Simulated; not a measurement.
# OC2H3, r2SCAN: a self-consistent calculation at fixed positions

Program: an electronic-structure code (development build), plane waves with its own PAW datasets. The system is an isolated atom, molecule or cluster in a periodic box.

## Input

Lengths are in Å, energies in eV and positions fractional. Keys for the starting density, mixing and convergence are left out.

```yaml
crystal:
  lattice:
    - [10.596609, 0.0, 0.0]
    - [0.0, 8.712204, 0.0]
    - [0.0, 0.0, 10.564465]
  atoms:
    - { symbol: O, position: [0.36132914, 0.464458382, 0.417235658], spin: 1.0 }
    - { symbol: C, position: [0.454971156, 0.472776989, 0.516067638] }
    - { symbol: C, position: [0.56959553, 0.525303178, 0.488886033] }
    - { symbol: H, position: [0.426835253, 0.438870245, 0.607134341] }
    - { symbol: H, position: [0.63867086, 0.535356991, 0.566356047] }
    - { symbol: H, position: [0.590448626, 0.561129755, 0.392865659] }
kpoints:
  mp_grid: { grid: [1, 1, 1], shift: [0.0, 0.0, 0.0] }
magnetization:
  spin_polarized: true
scf:
  occupations: { method: fermi_dirac, width: 0.0149 }
hamiltonian:
  pseudopotentials: { kind: paw }
  xc: r2scan
basis:
  ecutwfc: 500
```

## Result

- Free energy: -1116.5519 eV per cell, -186.0920 eV per atom (its zero depends on the PAW datasets)
- Energy extrapolated to zero smearing: -1116.5519 eV per cell
- Valence electrons: 17
- k-points at the start of the run: 1
- Spin: collinear
- Total spin moment of the cell: about 1.0 μB

Electrons near each atom are the smooth valence density's integral over a sphere (radii in Å: O 0.95, C 1.06, H 0.66). The spheres may overlap, only waves up to 11 Å⁻¹ are summed, and the values aren't ionic charges. The spin moments are the program's own, from other spheres that don't overlap.

| Atom | Electrons | Spin moment, μB |
|---|---|---|
| O 1 | 5.54 | 0.46 |
| C 2 | 4.70 | -0.04 |
| C 3 | 4.55 | 0.10 |
| H 4 | 0.93 | 0.00 |
| H 5 | 0.85 | -0.01 |
| H 6 | 0.87 | -0.01 |

Long-wave Fourier components of the smooth valence density, as its integral over the cell times exp(-iG·r), in electrons:

| h k l | d, Å | Re | Im |
|---|---|---|---|
| 1 0 0 | 10.597 | -13.1 | -3.31 |
| 0 0 1 | 10.565 | -15.1 | -2.57 |
| 0 1 0 | 8.712 | -15.7 | -1.17 |
| 1 0 1 | 7.481 | 9.91 | 4.19 |
| 1 0 -1 | 7.481 | 13.5 | 1.16 |
| 1 1 0 | 6.730 | 10.2 | 3.86 |
| 1 -1 0 | 6.730 | 13.9 | 2.33 |
| 0 1 1 | 6.721 | 13.6 | 3.37 |
| 0 1 -1 | 6.721 | 14.1 | -1.43 |
| 1 1 1 | 5.676 | -7.47 | -4.12 |
| 1 1 -1 | 5.676 | -10.9 | -2.16 |
| 1 -1 1 | 5.676 | -10.7 | -3.72 |
| 1 -1 -1 | 5.676 | -14.0 | 0.00 |
| 2 0 0 | 5.298 | 4.66 | 3.69 |

This state isn't known to be the ground state.
